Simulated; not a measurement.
# KHF2, r2SCANh: a self-consistent calculation at fixed positions

Program: an electronic-structure code (development build), plane waves with its own PAW datasets. The cell is a known structure type with other elements put in, then strained and with its atoms displaced. It was generated, and needn't be a real material.

## Input

Lengths are in Å, energies in eV and positions fractional. Keys for the starting density, mixing and convergence are left out.

```yaml
crystal:
  lattice:
    - [1.312027, -3.618155, 0.046176]
    - [0.013085, 2.095493, -3.377166]
    - [4.169186, 3.574906, -0.095937]
  atoms:
    - { symbol: K, position: [0.985488, 0.959789, 0.999353] }
    - { symbol: H, position: [0.518221, 0.458637, 0.539966] }
    - { symbol: F, position: [0.41068, 0.570213, 0.226154] }
    - { symbol: F, position: [0.602535, 0.461146, 0.745602] }
kpoints:
  mp_grid: { grid: [4, 4, 2], shift: [0, 0, 0] }
magnetization:
  spin_polarized: false
scf:
  occupations: { method: methfessel_paxton, width: 0.0146 }
hamiltonian:
  pseudopotentials: { kind: paw }
  xc: r2scanh
basis:
  ecutwfc: 500
```

## Result

The hybrid ran on the mesh above. Its free energy and density were then corrected to a 6×5×4 mesh, by adding the change that an r2SCAN run showed between the two meshes.

- Free energy: -3180.7767 eV per cell, -795.1942 eV per atom (its zero depends on the PAW datasets)
- Valence electrons: 24
- k-points at the start of the run: 20
- Spin: not polarised

Electrons near each atom are the smooth valence density's integral over a sphere (radii in Å: K 1.40, H 0.66, F 0.96). The spheres may overlap, only waves up to 11 Å⁻¹ are summed, and the values aren't ionic charges.

| Atom | Electrons |
|---|---|
| K 1 | 7.91 |
| H 2 | 0.78 |
| F 3 | 6.73 |
| F 4 | 6.81 |

Long-wave Fourier components of the smooth valence density, as its integral over the cell times exp(-iG·r), in electrons:

| h k l | d, Å | Re | Im |
|---|---|---|---|
| 0 0 1 | 5.006 | 7.19 | 0.12 |
| 0 1 0 | 3.343 | -6.06 | 2.38 |
| 1 -1 -1 | 3.307 | -4.05 | -0.52 |
| 1 0 0 | 3.247 | -4.56 | 0.89 |
| 0 1 1 | 3.124 | 8.72 | 1.36 |
| 1 -1 0 | 3.091 | 12.2 | -0.53 |
| 1 0 -1 | 3.035 | 11.3 | -0.33 |
| 0 1 -1 | 2.529 | 0.60 | 1.89 |
| 1 -1 -2 | 2.516 | -2.18 | 0.15 |
| 0 0 2 | 2.503 | -5.23 | -1.86 |
| 1 0 1 | 2.493 | -1.57 | -0.01 |
| 0 1 2 | 2.264 | 12.1 | 1.78 |
| 1 -1 1 | 2.249 | 10.9 | 0.75 |
| 1 0 -2 | 2.224 | 11.0 | -1.59 |

This state isn't known to be the ground state.
